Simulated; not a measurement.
# CuMg2, PBE: a self-consistent calculation at fixed positions

Program: an electronic-structure code (development build), plane waves with its own PAW datasets. The cell is a known structure type with other elements put in, then strained and with its atoms displaced. It was generated, and needn't be a real material.

## Input

Lengths are in Å, energies in eV and positions fractional. Keys for the starting density, mixing and convergence are left out.

```yaml
crystal:
  lattice:
    - [-0.002453, 3.040824, 3.048406]
    - [3.076429, 0.014577, 3.031376]
    - [3.102413, 3.049778, -0.011407]
  atoms:
    - { symbol: Cu, position: [0.970319, 0.030828, 0.977508] }
    - { symbol: Mg, position: [0.213554, 0.259427, 0.278824] }
    - { symbol: Mg, position: [0.726395, 0.788803, 0.735355] }
kpoints:
  mp_grid: { grid: [5, 5, 5], shift: [0.0, 0.0, 0.0] }
magnetization:
  spin_polarized: false
scf:
  occupations: { method: fermi_dirac }
  lower_state_search: "off"
hamiltonian:
  pseudopotentials: { kind: paw }
  xc: pbe
basis:
  ecutwfc: 420
```

## Result

- Free energy: -10472.4835 eV per cell, -3490.8278 eV per atom (its zero depends on the PAW datasets)
- Energy extrapolated to zero smearing: -10472.4554 eV per cell
- Valence electrons: 39
- k-points at the start of the run: 63
- Spin: not polarised

Electrons near each atom are the smooth valence density's integral over a sphere (radii in Å: Cu 1.40, Mg 1.40). The spheres may overlap, only waves up to 11 Å⁻¹ are summed, and the values aren't ionic charges.

| Atom | Electrons |
|---|---|
| Cu 1 | 18.58 |
| Mg 2 | 9.06 |
| Mg 3 | 9.06 |

Long-wave Fourier components of the smooth valence density, as its integral over the cell times exp(-iG·r), in electrons:

| h k l | d, Å | Re | Im |
|---|---|---|---|
| 0 0 1 | 3.549 | 13.3 | 2.31 |
| 1 0 0 | 3.535 | 15.9 | 3.00 |
| 1 1 1 | 3.531 | 15.5 | 2.10 |
| 0 1 0 | 3.509 | 16.6 | -3.20 |
| 0 1 1 | 3.091 | 0.70 | 2.03 |
| 1 1 0 | 3.046 | 0.57 | -0.64 |
| 1 0 1 | 3.038 | -0.13 | 2.70 |
| 1 0 -1 | 2.179 | 23.6 | 3.29 |
| 1 1 2 | 2.175 | 23.5 | 2.66 |
| 1 2 1 | 2.159 | 23.8 | -2.61 |
| 1 -1 0 | 2.158 | 22.5 | 8.47 |
| 2 1 1 | 2.153 | 23.2 | 5.94 |
| 0 1 -1 | 2.149 | 22.9 | -5.18 |
| 0 1 2 | 1.867 | 12.5 | 0.48 |

This state isn't known to be the ground state.
